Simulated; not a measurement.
# Bi2, a composed functional: a self-consistent calculation at fixed positions

Program: an electronic-structure code (development build), plane waves with its own PAW datasets. The cell is a known structure type with other elements put in, at an estimated volume. It was generated, and needn't be a real material.

## Input

Lengths are in Å, energies in eV and positions fractional. Keys for the starting density, mixing and convergence are left out.

```yaml
crystal:
  lattice:
    - [1.922091, 3.329158, 0.0]
    - [-1.922091, 3.329158, 0.0]
    - [0.0, 0.0, 6.039774]
  atoms:
    - { symbol: Bi, position: [0.33333, 0.33334, 0.25] }
    - { symbol: Bi, position: [0.66666, 0.66667, 0.75] }
kpoints:
  mp_grid: { grid: [3, 3, 2], shift: [0, 0, 0] }
magnetization:
  spin_polarized: false
scf:
  occupations: { method: gaussian, width: 0.0404 }
hamiltonian:
  pseudopotentials: { kind: paw }
  xc:
    exchange: pbe
    correlation: pbe
    exx: { coeff: 0.458, omega: 0.259 }
basis:
  ecutwfc: 420
```

## Result

The hybrid ran on the mesh above. Its free energy and density were then corrected to a 5×5×3 mesh, by adding the change that a PBE run showed between the two meshes.

- Free energy: -24805.9638 eV per cell, -12402.9819 eV per atom (its zero depends on the PAW datasets)
- Valence electrons: 30
- k-points at the start of the run: 6
- Spin: not polarised

Electrons near each atom are the smooth valence density's integral over a sphere (radii in Å: Bi 1.40). The spheres may overlap, only waves up to 11 Å⁻¹ are summed, and the values aren't ionic charges.

| Atom | Electrons |
|---|---|
| Bi 1 | 12.58 |
| Bi 2 | 12.58 |

Long-wave Fourier components of the smooth valence density, as its integral over the cell times exp(-iG·r), in electrons:

| h k l | d, Å | Re | Im |
|---|---|---|---|
| 0 1 0 | 3.329 | -8.67 | 0.00 |
| 1 0 0 | 3.329 | -8.67 | 0.00 |
| 1 1 0 | 3.329 | -8.67 | 0.00 |
| 0 0 2 | 3.020 | -15.7 | 0.00 |
| 0 1 1 | 2.916 | -13.1 | 0.00 |
| 0 1 -1 | 2.916 | 13.1 | 0.00 |
| 1 0 1 | 2.916 | -13.1 | 0.00 |
| 1 0 -1 | 2.916 | 13.1 | 0.00 |
| 1 1 1 | 2.916 | 13.1 | 0.00 |
| 1 1 -1 | 2.916 | -13.1 | 0.00 |
| 0 1 2 | 2.237 | 5.36 | 0.00 |
| 0 1 -2 | 2.237 | 5.36 | 0.00 |
| 1 0 2 | 2.237 | 5.36 | 0.00 |
| 1 0 -2 | 2.237 | 5.36 | 0.00 |

This state isn't known to be the ground state.
